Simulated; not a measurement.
# Ru4Pu2, PBE: a self-consistent calculation at fixed positions

Program: an electronic-structure code (development build), plane waves with its own PAW datasets. The cell matches entry 1522327 of the Crystallography Open Database, at 1.043 times its volume per atom.

## Input

Lengths are in Å, energies in eV and positions fractional. Keys for the starting density, mixing and convergence are left out.

```yaml
crystal:
  lattice:
    - [0.0, 3.789086, 3.789086]
    - [3.789086, 0.0, 3.789086]
    - [3.789086, 3.789086, 0.0]
  atoms:
    - { symbol: Ru, position: [0.625, 0.625, 0.625] }
    - { symbol: Ru, position: [0.125, 0.625, 0.625] }
    - { symbol: Ru, position: [0.625, 0.625, 0.125] }
    - { symbol: Ru, position: [0.625, 0.125, 0.625] }
    - { symbol: Pu, position: [0.0, 0.0, 0.0] }
    - { symbol: Pu, position: [0.25, 0.25, 0.25] }
kpoints:
  mp_grid: { grid: [4, 4, 4], shift: [0.0, 0.0, 0.0] }
magnetization:
  spin_polarized: false
scf:
  occupations: { method: fermi_dirac }
  lower_state_search: "off"
hamiltonian:
  pseudopotentials: { kind: paw }
  xc: pbe
basis:
  ecutwfc: 420
```

## Result

- Free energy: -53656.0587 eV per cell, -8942.6765 eV per atom (its zero depends on the PAW datasets)
- Energy extrapolated to zero smearing: -53655.6538 eV per cell
- Valence electrons: 96
- k-points at the start of the run: 8
- Spin: not polarised

Electrons near each atom are the smooth valence density's integral over a sphere (radii in Å: Ru 1.40, Pu 1.40). The spheres may overlap, only waves up to 11 Å⁻¹ are summed, and the values aren't ionic charges.

| Atom | Electrons |
|---|---|
| Ru 1 | 15.23 |
| Ru 2 | 15.23 |
| Ru 3 | 15.23 |
| Ru 4 | 15.23 |
| Pu 5 | 13.30 |
| Pu 6 | 13.30 |

Long-wave Fourier components of the smooth valence density, as the integral over the cell of the density times exp(-iG·r), in electrons:

| h k l | d, Å | Re | Im |
|---|---|---|---|
| 0 0 1 | 4.375 | -6.81 | 6.81 |
| 0 1 0 | 4.375 | -6.81 | 6.81 |
| 1 0 0 | 4.375 | -6.81 | 6.81 |
| 1 1 1 | 4.375 | -6.81 | -6.81 |
| 0 1 -1 | 2.679 | 12.3 | 0.00 |
| 1 0 -1 | 2.679 | 12.3 | 0.00 |
| 1 1 2 | 2.679 | 12.3 | 0.00 |
| 1 2 1 | 2.679 | 12.3 | 0.00 |
| 1 -1 0 | 2.679 | 12.3 | 0.00 |
| 2 1 1 | 2.679 | 12.3 | 0.00 |
| 0 1 2 | 2.285 | 14.6 | 14.6 |
| 0 2 1 | 2.285 | 14.6 | 14.6 |
| 1 0 2 | 2.285 | 14.6 | 14.6 |
| 1 2 2 | 2.285 | 14.6 | -14.6 |

This state isn't known to be the ground state.
